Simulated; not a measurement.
# Te4Se2La2, r2SCAN: a self-consistent calculation at fixed positions

Program: an electronic-structure code (development build), plane waves with its own PAW datasets. The cell is disordered. It was generated, and needn't be a real material.

## Input

Lengths are in Å, energies in eV and positions fractional. Keys for the starting density, mixing and convergence are left out.

```yaml
crystal:
  lattice:
    - [6.888768, -0.454794, -0.289568]
    - [-1.606564, 7.673644, 1.55352]
    - [0.905332, -0.546574, 4.953742]
  atoms:
    - { symbol: Te, position: [0.962761, 0.190816, 0.011918] }
    - { symbol: Te, position: [0.647279, 0.850338, 0.97637] }
    - { symbol: Te, position: [0.201504, 0.348515, 0.465535] }
    - { symbol: Te, position: [0.090851, 0.936252, 0.348959] }
    - { symbol: Se, position: [0.646833, 0.598244, 0.412366] }
    - { symbol: Se, position: [0.46623, 0.903817, 0.508709] }
    - { symbol: La, position: [0.488855, 0.232944, 0.918252] }
    - { symbol: La, position: [0.018835, 0.629735, 0.884481] }
kpoints:
  mp_grid: { grid: [3, 3, 4], shift: [0.5, 0.0, 0.0] }
magnetization:
  spin_polarized: false
scf:
  occupations: { method: fermi_dirac, width: 0.0529 }
  lower_state_search: "off"
hamiltonian:
  pseudopotentials: { kind: paw }
  xc: r2scan
basis:
  ecutwfc: 500
```

## Result

- Free energy: -51469.4616 eV per cell, -6433.6827 eV per atom (its zero depends on the PAW datasets)
- Energy extrapolated to zero smearing: -51469.4338 eV per cell
- Valence electrons: 118
- k-points at the start of the run: 19
- Spin: not polarised

Electrons near each atom are the smooth valence density's integral over a sphere (radii in Å: Te 1.40, Se 1.40, La 1.40). The spheres may overlap, only waves up to 11 Å⁻¹ are summed, and the values aren't ionic charges.

| Atom | Electrons |
|---|---|
| Te 1 | 14.11 |
| Te 2 | 14.00 |
| Te 3 | 14.07 |
| Te 4 | 14.08 |
| Se 5 | 14.87 |
| Se 6 | 14.89 |
| La 7 | 8.04 |
| La 8 | 8.05 |

Long-wave Fourier components of the smooth valence density, as the integral over the cell of the density times exp(-iG·r), in electrons:

| h k l | d, Å | Re | Im |
|---|---|---|---|
| 0 1 0 | 7.657 | 13.7 | 6.84 |
| 1 0 0 | 6.559 | -1.85 | 0.45 |
| 1 -1 0 | 5.867 | 15.8 | 14.2 |
| 0 0 1 | 4.990 | -8.60 | -10.6 |
| 1 1 0 | 4.405 | -18.3 | -19.9 |
| 0 1 1 | 4.373 | 10.6 | -13.8 |
| 1 0 1 | 4.329 | 11.2 | 13.8 |
| 0 1 -1 | 4.011 | 4.41 | -7.53 |
| 1 -1 1 | 3.950 | -11.4 | -6.85 |
| 0 2 0 | 3.829 | -4.70 | 15.0 |
| 1 -2 0 | 3.808 | -21.2 | 9.68 |
| 1 0 -1 | 3.690 | 15.4 | 24.3 |
| 1 -1 -1 | 3.668 | -3.52 | 24.8 |
| 1 1 1 | 3.610 | -8.41 | 3.58 |

This state isn't known to be the ground state.
